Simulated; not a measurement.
# KCoF3, PBE0: a self-consistent calculation at fixed positions

Program: an electronic-structure code (development build), plane waves with its own PAW datasets. The cell is a known structure type with other elements put in, at an estimated volume. It was generated, and needn't be a real material.

## Input

Lengths are in Å, energies in eV and positions fractional. Keys for the starting density, mixing and convergence are left out.

```yaml
crystal:
  lattice:
    - [3.982324, 0.0, 0.0]
    - [0.0, 3.982324, 0.0]
    - [0.0, 0.0, 3.982324]
  atoms:
    - { symbol: K, position: [0.0, 0.0, 0.0] }
    - { symbol: Co, position: [0.5, 0.5, 0.5], spin: 3.0 }
    - { symbol: F, position: [0.5, 0.5, 0.0] }
    - { symbol: F, position: [0.0, 0.5, 0.5] }
    - { symbol: F, position: [0.5, 0.0, 0.5] }
kpoints:
  mp_grid: { grid: [5, 5, 5], shift: [0, 0, 0] }
magnetization:
  spin_polarized: true
scf:
  occupations: { method: cold, width: 0.1069 }
hamiltonian:
  pseudopotentials: { kind: paw }
  xc: pbe0
basis:
  ecutwfc: 420
```

## Result

- Free energy: -9092.7728 eV per cell, -1818.5546 eV per atom (its zero depends on the PAW datasets)
- Energy extrapolated to zero smearing: -9092.7728 eV per cell
- Valence electrons: 47
- k-points at the start of the run: 10
- Spin: collinear
- Total spin moment of the cell: about 3.0 μB

Electrons near each atom are the smooth valence density's integral over a sphere (radii in Å: K 1.40, Co 1.39, F 0.96). The spheres may overlap, only waves up to 11 Å⁻¹ are summed, and the values aren't ionic charges. The spin moments are the program's own, from other spheres that don't overlap.

| Atom | Electrons | Spin moment, μB |
|---|---|---|
| K 1 | 7.85 | 0.00 |
| Co 2 | 16.67 | 2.64 |
| F 3 | 6.80 | 0.06 |
| F 4 | 6.80 | 0.06 |
| F 5 | 6.80 | 0.06 |

Long-wave Fourier components of the smooth valence density, as its integral over the cell times exp(-iG·r), in electrons:

| h k l | d, Å | Re | Im |
|---|---|---|---|
| 0 0 1 | 3.982 | -13.8 | 0.00 |
| 0 1 0 | 3.982 | -13.8 | 0.00 |
| 1 0 0 | 3.982 | -13.8 | 0.00 |
| 0 1 1 | 2.816 | 11.4 | 0.00 |
| 0 1 -1 | 2.816 | 11.5 | 0.00 |
| 1 0 1 | 2.816 | 11.5 | 0.00 |
| 1 0 -1 | 2.816 | 11.4 | 0.00 |
| 1 1 0 | 2.816 | 11.4 | 0.00 |
| 1 -1 0 | 2.816 | 11.5 | 0.00 |
| 1 1 1 | 2.299 | 6.86 | 0.00 |
| 1 1 -1 | 2.299 | 6.86 | 0.00 |
| 1 -1 1 | 2.299 | 6.81 | 0.00 |
| 1 -1 -1 | 2.299 | 6.86 | 0.00 |
| 0 0 2 | 1.991 | 24.5 | 0.00 |

This state isn't known to be the ground state. A hybrid can settle in a wrong state on a partly filled d or f shell, so these values are doubtful.
